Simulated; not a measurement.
# Cs2Eu2Cl6, PBE +U: a self-consistent calculation at fixed positions

Program: an electronic-structure code (development build), plane waves with its own PAW datasets. The cell matches entry 2101581 of the Crystallography Open Database, at 0.978 times its volume per atom.

## Input

Lengths are in Å, energies in eV and positions fractional. Keys for the starting density, mixing and convergence are left out.

```yaml
crystal:
  lattice:
    - [5.54573546, 0.0, 5.57650099]
    - [0.0, 5.54573546, 0.0]
    - [5.54573546, 0.0, -5.57650099]
  atoms:
    - { symbol: Cs, position: [0.0, 0.0, 0.0], spin: 0.0 }
    - { symbol: Cs, position: [0.5, 0.0, 0.5], spin: 0.0 }
    - { symbol: Eu, position: [0.006, 0.5, 0.494], spin: 7.0 }
    - { symbol: Eu, position: [0.506, 0.5, 0.994], spin: 7.0 }
    - { symbol: Cl, position: [0.237, 0.5, 0.263], spin: 0.0 }
    - { symbol: Cl, position: [0.737, 0.5, 0.763], spin: 0.0 }
    - { symbol: Cl, position: [0.25, 0.5, 0.75], spin: 0.0 }
    - { symbol: Cl, position: [0.75, 0.5, 0.25], spin: 0.0 }
    - { symbol: Cl, position: [0.0, 0.0, 0.5], spin: 0.0 }
    - { symbol: Cl, position: [0.5, 0.0, 0.0], spin: 0.0 }
kpoints:
  mp_grid: { grid: [3, 3, 3], shift: [0.0, 0.5, 0.0] }
magnetization:
  spin_polarized: true
scf:
  occupations: { method: fermi_dirac }
hamiltonian:
  pseudopotentials: { kind: paw }
  xc: pbe
  hubbard: { projectors: atomic, sites: [{ species: Eu, l: f, u_eff: 6.09 }] }
basis:
  ecutwfc: 420
```

## Result

- Free energy: -35373.2307 eV per cell, -3537.3231 eV per atom (its zero depends on the PAW datasets)
- Energy extrapolated to zero smearing: -35373.2307 eV per cell
- Valence electrons: 94
- k-points at the start of the run: 8
- Spin: collinear
- Total spin moment of the cell: about 14.0 μB

Electrons near each atom are the smooth valence density's integral over a sphere (radii in Å: Cs 1.40, Eu 1.40, Cl 1.28). The spheres may overlap, only waves up to 11 Å⁻¹ are summed, and the values aren't ionic charges. The spin moments are the program's own, from other spheres that don't overlap.

| Atom | Electrons | Spin moment, μB |
|---|---|---|
| Cs 1 | 6.67 | 0.00 |
| Cs 2 | 6.67 | 0.00 |
| Eu 3 | 14.94 | 6.78 |
| Eu 4 | 14.94 | 6.78 |
| Cl 5 | 6.28 | -0.01 |
| Cl 6 | 6.28 | -0.01 |
| Cl 7 | 6.26 | -0.01 |
| Cl 8 | 6.26 | -0.01 |
| Cl 9 | 6.26 | -0.01 |
| Cl 10 | 6.26 | -0.01 |

Long-wave Fourier components of the smooth valence density, as its integral over the cell times exp(-iG·r), in electrons:

| h k l | d, Å | Re | Im |
|---|---|---|---|
| 1 0 -1 | 5.577 | -27.2 | 4.04 |
| 0 1 0 | 5.546 | -27.1 | 0.00 |
| 1 0 1 | 5.546 | -27.1 | 0.00 |
| 0 0 2 | 3.932 | 23.4 | 3.39 |
| 1 1 -1 | 3.932 | 23.4 | -3.39 |
| 1 -1 -1 | 3.932 | 23.4 | -3.39 |
| 2 0 0 | 3.932 | 23.4 | -3.39 |
| 1 1 1 | 3.921 | 23.2 | 0.00 |
| 1 -1 1 | 3.921 | 23.2 | 0.00 |
| 0 1 2 | 3.208 | 9.30 | -2.86 |
| 0 1 -2 | 3.208 | 9.30 | 2.86 |
| 2 1 0 | 3.208 | 9.30 | 2.86 |
| 2 -1 0 | 3.208 | 9.30 | 2.86 |
| 2 0 -2 | 2.788 | 42.1 | -0.65 |

This state isn't known to be the ground state.
